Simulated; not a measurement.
# LaO3Mn, PBE0: a self-consistent calculation at fixed positions

Program: an electronic-structure code (development build), plane waves with its own PAW datasets. The cell is strained, with displaced atoms. It was generated, and needn't be a real material.

## Input

Lengths are in Å, energies in eV and positions fractional. Keys for the starting density, mixing and convergence are left out.

```yaml
crystal:
  lattice:
    - [3.869122, 0.003739, -0.049457]
    - [0.003739, 3.866788, 0.147169]
    - [-0.049457, 0.147169, 4.020744]
  atoms:
    - { symbol: La, position: [0.973308, 0.99972, 0.024329], spin: 0.0 }
    - { symbol: O, position: [0.516414, 0.495549, 0.988618], spin: 0.0 }
    - { symbol: O, position: [0.941011, 0.506356, 0.501606], spin: 0.0 }
    - { symbol: O, position: [0.497186, 0.043991, 0.518549], spin: 0.0 }
    - { symbol: Mn, position: [0.481836, 0.480188, 0.53466], spin: 4.5 }
kpoints:
  mp_grid: { grid: [5, 5, 5], shift: [0, 0, 0] }
magnetization:
  spin_polarized: true
scf:
  occupations: { method: gaussian, width: 0.2673 }
hamiltonian:
  pseudopotentials: { kind: paw }
  xc: pbe0
basis:
  ecutwfc: 420
```

## Result

- Free energy: -11858.1662 eV per cell, -2371.6332 eV per atom (its zero depends on the PAW datasets)
- Energy extrapolated to zero smearing: -11858.1653 eV per cell
- Valence electrons: 44
- k-points at the start of the run: 63
- Spin: collinear
- Total spin moment of the cell: about 4.0 μB

Electrons near each atom are the smooth valence density's integral over a sphere (radii in Å: La 1.40, O 0.95, Mn 1.40). The spheres may overlap, only waves up to 11 Å⁻¹ are summed, and the values aren't ionic charges. The spin moments are the program's own, from other spheres that don't overlap.

| Atom | Electrons | Spin moment, μB |
|---|---|---|
| La 1 | 8.02 | 0.01 |
| O 2 | 5.77 | 0.07 |
| O 3 | 5.80 | 0.04 |
| O 4 | 5.83 | 0.01 |
| Mn 5 | 16.07 | 3.02 |

Long-wave Fourier components of the smooth valence density, as its integral over the cell times exp(-iG·r), in electrons:

| h k l | d, Å | Re | Im |
|---|---|---|---|
| 0 0 1 | 4.011 | -10.9 | 2.69 |
| 1 0 0 | 3.868 | -11.5 | 1.95 |
| 0 1 0 | 3.859 | -11.3 | -2.79 |
| 0 1 1 | 2.891 | 9.56 | -0.45 |
| 1 0 -1 | 2.820 | 8.63 | 4.08 |
| 1 0 1 | 2.750 | 8.98 | -2.76 |
| 1 1 0 | 2.736 | 8.81 | 2.27 |
| 1 -1 0 | 2.727 | 9.22 | -3.07 |
| 0 1 -1 | 2.683 | 8.04 | 4.44 |
| 1 -1 -1 | 2.333 | 4.18 | 1.21 |
| 1 1 1 | 2.298 | 4.21 | -0.36 |
| 1 1 -1 | 2.224 | 4.73 | -2.88 |
| 1 -1 1 | 2.185 | 3.90 | 3.62 |
| 0 0 2 | 2.006 | 17.2 | -3.91 |

This state isn't known to be the ground state.
